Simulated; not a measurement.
# F2CaP2, a composed functional: a self-consistent calculation at fixed positions

Program: an electronic-structure code (development build), plane waves with its own PAW datasets. The cell is a known structure type with other elements put in, at an estimated volume. It was generated, and needn't be a real material.

## Input

Lengths are in Å, energies in eV and positions fractional. Keys for the starting density, mixing and convergence are left out.

```yaml
crystal:
  lattice:
    - [1.928518, 3.34029, 0.0]
    - [-1.928518, 3.34029, 0.0]
    - [0.0, 0.0, 6.340616]
  atoms:
    - { symbol: F, position: [0.3333, 0.3334, 0.6369] }
    - { symbol: F, position: [0.6667, 0.6666, 0.3631] }
    - { symbol: Ca, position: [0.0, 0.0, 0.0] }
    - { symbol: P, position: [0.3333, 0.3334, 0.2405] }
    - { symbol: P, position: [0.6667, 0.6666, 0.7595] }
kpoints:
  mp_grid: { grid: [5, 5, 3], shift: [0.0, 0.0, 0.0] }
magnetization:
  spin_polarized: false
scf:
  occupations: { method: fermi_dirac }
  lower_state_search: "off"
hamiltonian:
  pseudopotentials: { kind: paw }
  xc: { exchange: { slater: 0.29, rpbe: 0.71 }, correlation: pbe }
basis:
  ecutwfc: 420
```

## Result

- Free energy: -4891.1063 eV per cell, -978.2213 eV per atom (its zero depends on the PAW datasets)
- Energy extrapolated to zero smearing: -4891.0232 eV per cell
- Valence electrons: 34
- k-points at the start of the run: 24
- Spin: not polarised

Electrons near each atom are the smooth valence density's integral over a sphere (radii in Å: F 0.96, Ca 1.40, P 1.39). The spheres may overlap, only waves up to 11 Å⁻¹ are summed, and the values aren't ionic charges.

| Atom | Electrons |
|---|---|
| F 1 | 6.55 |
| F 2 | 6.55 |
| Ca 3 | 8.80 |
| P 4 | 4.06 |
| P 5 | 4.06 |

Long-wave Fourier components of the smooth valence density, as its integral over the cell times exp(-iG·r), in electrons:

| h k l | d, Å | Re | Im |
|---|---|---|---|
| 0 0 1 | 6.341 | 0.35 | 0.00 |
| 0 1 0 | 3.340 | -1.64 | 0.00 |
| 1 0 0 | 3.340 | -1.64 | 0.00 |
| 1 1 0 | 3.340 | -1.64 | 0.00 |
| 0 0 2 | 3.170 | 0.68 | 0.00 |
| 0 1 1 | 2.955 | 13.2 | 0.00 |
| 0 1 -1 | 2.955 | 4.63 | 0.00 |
| 1 0 1 | 2.955 | 13.2 | 0.00 |
| 1 0 -1 | 2.955 | 4.62 | 0.00 |
| 1 1 1 | 2.955 | 4.62 | 0.00 |
| 1 1 -1 | 2.955 | 13.2 | 0.00 |
| 0 1 2 | 2.300 | -2.29 | 0.00 |
| 0 1 -2 | 2.300 | 13.7 | 0.00 |
| 1 1 2 | 2.300 | 13.7 | 0.00 |

This state isn't known to be the ground state.
